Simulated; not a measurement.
# N, r2SCAN: a self-consistent calculation at fixed positions

Program: an electronic-structure code (development build), plane waves with its own PAW datasets. The system is an isolated atom, molecule or cluster in a periodic box.

## Input

Lengths are in Å, energies in eV and positions fractional. Keys for the starting density, mixing and convergence are left out.

```yaml
crystal:
  lattice:
    - [9.764157, 0.0, 0.0]
    - [0.0, 8.942927, 0.0]
    - [0.0, 0.0, 8.709828]
  atoms:
    - { symbol: "N", position: [0.579213, 0.64948, 0.577847] }
kpoints:
  mp_grid: { grid: [1, 1, 1], shift: [0.0, 0.0, 0.0] }
magnetization:
  spin_polarized: false
scf:
  occupations: { method: fermi_dirac, width: 0.0484 }
  lower_state_search: "off"
hamiltonian:
  pseudopotentials: { kind: paw }
  xc: r2scan
basis:
  ecutwfc: 500
```

## Result

- Free energy: -375.9135 eV per cell, -375.9135 eV per atom (its zero depends on the PAW datasets)
- Energy extrapolated to zero smearing: -375.8129 eV per cell
- Valence electrons: 5
- k-points at the start of the run: 1
- Spin: not polarised

Electrons near each atom are the smooth valence density's integral over a sphere (radii in Å: N 1.02). The spheres may overlap, only waves up to 11 Å⁻¹ are summed, and the values aren't ionic charges.

| Atom | Electrons |
|---|---|
| N 1 | 3.99 |

Long-wave Fourier components of the smooth valence density, as its integral over the cell times exp(-iG·r), in electrons:

| h k l | d, Å | Re | Im |
|---|---|---|---|
| 1 0 0 | 9.764 | -4.18 | 2.27 |
| 0 1 0 | 8.943 | -2.79 | 3.81 |
| 0 0 1 | 8.710 | -4.15 | 2.21 |
| 1 1 0 | 6.595 | 0.60 | -4.46 |
| 1 -1 0 | 6.595 | 4.07 | 1.92 |
| 1 0 1 | 6.500 | 2.47 | -3.74 |
| 1 0 -1 | 6.500 | 4.48 | -0.04 |
| 0 1 1 | 6.240 | 0.63 | -4.40 |
| 0 1 -1 | 6.240 | 4.00 | -1.93 |
| 1 1 1 | 5.258 | 1.48 | 3.98 |
| 1 1 -1 | 5.258 | -2.48 | 3.44 |
| 1 -1 1 | 5.258 | -4.24 | 0.20 |
| 1 -1 -1 | 5.258 | -2.53 | -3.40 |
| 2 0 0 | 4.882 | 2.25 | -3.47 |

This state isn't known to be the ground state.
